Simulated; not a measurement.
# Pt4Na2, a composed functional: a self-consistent calculation at fixed positions

Program: an electronic-structure code (development build), plane waves with its own PAW datasets. The cell matches entry 2020042 of the Crystallography Open Database, at 1.010 times its volume per atom.

## Input

Lengths are in Å, energies in eV and positions fractional. Keys for the starting density, mixing and convergence are left out.

```yaml
crystal:
  lattice:
    - [0.0, 3.753534, 3.753534]
    - [3.753534, 0.0, 3.753534]
    - [3.753534, 3.753534, 0.0]
  atoms:
    - { symbol: Pt, position: [0.5, 0.5, 0.5] }
    - { symbol: Pt, position: [0.0, 0.5, 0.5] }
    - { symbol: Pt, position: [0.5, 0.5, 0.0] }
    - { symbol: Pt, position: [0.5, 0.0, 0.5] }
    - { symbol: Na, position: [0.125, 0.125, 0.125] }
    - { symbol: Na, position: [0.875, 0.875, 0.875] }
kpoints:
  mp_grid: { grid: [3, 3, 3], shift: [0, 0, 0] }
magnetization:
  spin_polarized: false
scf:
  occupations: { method: fermi_dirac }
hamiltonian:
  pseudopotentials: { kind: paw }
  xc: { preset: r2scan0, exx: 0.324 }
basis:
  ecutwfc: 500
```

## Result

The hybrid ran on the mesh above. Its free energy and density were then corrected to a 4×4×4 mesh, by adding the change that an r2SCAN run showed between the two meshes.

- Free energy: -53107.3032 eV per cell, -8851.2172 eV per atom (its zero depends on the PAW datasets)
- Valence electrons: 90
- k-points at the start of the run: 4
- Spin: not polarised

Electrons near each atom are the smooth valence density's integral over a sphere (radii in Å: Pt 1.40, Na 1.40). The spheres may overlap, only waves up to 11 Å⁻¹ are summed, and the values aren't ionic charges.

| Atom | Electrons |
|---|---|
| Pt 1 | 17.14 |
| Pt 2 | 17.14 |
| Pt 3 | 17.14 |
| Pt 4 | 17.14 |
| Na 5 | 8.35 |
| Na 6 | 8.35 |

Long-wave Fourier components of the smooth valence density, as its integral over the cell times exp(-iG·r), in electrons:

| h k l | d, Å | Re | Im |
|---|---|---|---|
| 0 0 1 | 4.334 | -17.3 | 0.00 |
| 0 1 0 | 4.334 | -17.3 | 0.00 |
| 1 0 0 | 4.334 | -17.3 | 0.00 |
| 1 1 1 | 4.334 | 17.3 | 0.00 |
| 0 1 -1 | 2.654 | 12.4 | 0.00 |
| 1 0 -1 | 2.654 | 12.4 | 0.00 |
| 1 1 2 | 2.654 | -12.4 | 0.00 |
| 1 -1 0 | 2.654 | 12.4 | 0.00 |
| 1 2 1 | 2.654 | -12.4 | 0.00 |
| 2 1 1 | 2.654 | -12.4 | 0.00 |
| 0 1 2 | 2.264 | -23.9 | 0.00 |
| 0 2 1 | 2.264 | -23.9 | 0.00 |
| 1 0 2 | 2.264 | -23.9 | 0.00 |
| 1 1 -1 | 2.264 | 23.9 | 0.00 |

This state isn't known to be the ground state.
